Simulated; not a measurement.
# As2Li2O6, a composed functional: a self-consistent calculation at fixed positions

Program: an electronic-structure code (development build), plane waves with its own PAW datasets. The cell is strained, with displaced atoms. It was generated, and needn't be a real material.

## Input

Lengths are in Å, energies in eV and positions fractional. Keys for the starting density, mixing and convergence are left out.

```yaml
crystal:
  lattice:
    - [2.471292, 4.262218, -0.001132]
    - [-2.466837, 4.259646, -0.015027]
    - [0.012204, -2.849812, 4.84452]
  atoms:
    - { symbol: As, position: [0.342021, 0.327657, 0.036202] }
    - { symbol: As, position: [0.672362, 0.625741, 0.992501] }
    - { symbol: Li, position: [0.115681, 0.150032, 0.407828] }
    - { symbol: Li, position: [0.847334, 0.845291, 0.577648] }
    - { symbol: O, position: [0.29672, 0.524431, 0.778923] }
    - { symbol: O, position: [0.93911, 0.284697, 0.759252] }
    - { symbol: O, position: [0.519095, 0.954652, 0.795363] }
    - { symbol: O, position: [0.718012, 0.468032, 0.2194] }
    - { symbol: O, position: [0.03955, 0.742306, 0.235401] }
    - { symbol: O, position: [0.459874, 0.051799, 0.242759] }
kpoints:
  mp_grid: { grid: [5, 5, 4], shift: [0.0, 0.5, 0.0] }
magnetization:
  spin_polarized: false
scf:
  occupations: { method: fermi_dirac, width: 0.0446 }
  lower_state_search: "off"
hamiltonian:
  pseudopotentials: { kind: paw }
  xc: { exchange: { slater: 0.4, pbe: 0.6 }, correlation: lyp }
basis:
  ecutwfc: 420
```

## Result

- Free energy: -13381.8055 eV per cell, -1338.1805 eV per atom (its zero depends on the PAW datasets)
- Energy extrapolated to zero smearing: -13381.8055 eV per cell
- Valence electrons: 72
- k-points at the start of the run: 51
- Spin: not polarised

Electrons near each atom are the smooth valence density's integral over a sphere (radii in Å: As 1.40, Li 1.40, O 0.95). The spheres may overlap, only waves up to 11 Å⁻¹ are summed, and the values aren't ionic charges.

| Atom | Electrons |
|---|---|
| As 1 | 15.30 |
| As 2 | 15.90 |
| Li 3 | 3.33 |
| Li 4 | 3.03 |
| O 5 | 5.68 |
| O 6 | 5.66 |
| O 7 | 5.72 |
| O 8 | 5.87 |
| O 9 | 5.65 |
| O 10 | 5.68 |

Long-wave Fourier components of the smooth valence density, as the integral over the cell of the density times exp(-iG·r), in electrons:

| h k l | d, Å | Re | Im |
|---|---|---|---|
| 0 0 1 | 4.839 | 24.7 | -2.48 |
| 1 0 0 | 4.104 | -11.6 | 0.92 |
| 1 1 -1 | 4.093 | -11.4 | -2.42 |
| 0 1 0 | 4.090 | -12.6 | -2.25 |
| 0 1 -1 | 3.692 | -15.9 | -0.94 |
| 1 0 -1 | 3.679 | -15.1 | 0.34 |
| 1 1 0 | 3.668 | -13.4 | -1.53 |
| 1 0 1 | 2.771 | -12.0 | 0.66 |
| 1 1 -2 | 2.768 | -10.5 | -1.01 |
| 0 1 1 | 2.756 | -12.1 | -1.35 |
| 1 -1 0 | 2.469 | 10.6 | -4.10 |
| 2 1 -1 | 2.463 | 11.0 | 3.44 |
| 1 2 -1 | 2.461 | 7.19 | 5.48 |
| 0 0 2 | 2.420 | -3.63 | -1.37 |

This state isn't known to be the ground state.
